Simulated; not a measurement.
# S8Pd2P2Na2, PBE: a self-consistent calculation at fixed positions

Program: an electronic-structure code (development build), plane waves with its own PAW datasets. The cell matches entry 1532618 of the Crystallography Open Database, at 1.040 times its volume per atom.

## Input

Lengths are in Å, energies in eV and positions fractional. Keys for the starting density, mixing and convergence are left out.

```yaml
crystal:
  lattice:
    - [0.0, 7.402772, 0.0]
    - [7.402772, 0.0, 0.0]
    - [3.701386, 3.701386, -6.195215]
  atoms:
    - { symbol: S, position: [0.29176, 0.491, 0.71724] }
    - { symbol: S, position: [0.491, 0.991, 0.71724] }
    - { symbol: S, position: [0.991, 0.79176, 0.71724] }
    - { symbol: S, position: [0.79176, 0.29176, 0.71724] }
    - { symbol: S, position: [0.20824, 0.70824, 0.28276] }
    - { symbol: S, position: [0.009, 0.20824, 0.28276] }
    - { symbol: S, position: [0.509, 0.009, 0.28276] }
    - { symbol: S, position: [0.70824, 0.509, 0.28276] }
    - { symbol: Pd, position: [0.0, 0.5, 0.0] }
    - { symbol: Pd, position: [0.5, 0.0, 0.0] }
    - { symbol: P, position: [0.25, 0.75, 0.5] }
    - { symbol: P, position: [0.75, 0.25, 0.5] }
    - { symbol: Na, position: [0.25, 0.25, 0.5] }
    - { symbol: Na, position: [0.75, 0.75, 0.5] }
kpoints:
  mp_grid: { grid: [3, 3, 3], shift: [0.0, 0.0, 0.0] }
magnetization:
  spin_polarized: false
scf:
  occupations: { method: fermi_dirac }
  lower_state_search: "off"
hamiltonian:
  pseudopotentials: { kind: paw }
  xc: pbe
basis:
  ecutwfc: 420
```

## Result

- Free energy: -25654.5063 eV per cell, -1832.4647 eV per atom (its zero depends on the PAW datasets)
- Energy extrapolated to zero smearing: -25654.5056 eV per cell
- Valence electrons: 112
- k-points at the start of the run: 6
- Spin: not polarised

Electrons near each atom are the smooth valence density's integral over a sphere (radii in Å: S 1.32, Pd 1.40, P 1.39, Na 1.40). The spheres may overlap, only waves up to 11 Å⁻¹ are summed, and the values aren't ionic charges.

| Atom | Electrons |
|---|---|
| S 1 | 5.46 |
| S 2 | 5.46 |
| S 3 | 5.46 |
| S 4 | 5.46 |
| S 5 | 5.46 |
| S 6 | 5.46 |
| S 7 | 5.46 |
| S 8 | 5.46 |
| Pd 9 | 17.45 |
| Pd 10 | 17.45 |
| P 11 | 5.48 |
| P 12 | 5.48 |
| Na 13 | 8.16 |
| Na 14 | 8.16 |

Long-wave Fourier components of the smooth valence density, as the integral over the cell of the density times exp(-iG·r), in electrons:

| h k l | d, Å | Re | Im |
|---|---|---|---|
| 0 0 1 | 6.195 | 0.24 | 0.00 |
| 1 1 1 | 5.235 | -34.5 | 0.00 |
| 1 -1 0 | 5.235 | -34.5 | 0.00 |
| 1 1 0 | 3.998 | -35.0 | 0.00 |
| 1 1 2 | 3.998 | -35.0 | 0.00 |
| 1 -1 1 | 3.998 | -35.0 | 0.00 |
| 1 -1 -1 | 3.998 | -35.0 | 0.00 |
| 0 2 1 | 3.701 | 37.2 | 0.00 |
| 2 0 1 | 3.701 | 37.2 | 0.00 |
| 1 2 1 | 3.198 | 11.1 | 0.00 |
| 1 2 2 | 3.198 | 11.1 | 0.00 |
| 1 -2 0 | 3.198 | -11.1 | 0.00 |
| 1 -2 -1 | 3.198 | -11.1 | 0.00 |
| 2 1 1 | 3.198 | -11.1 | 0.00 |

This state isn't known to be the ground state.
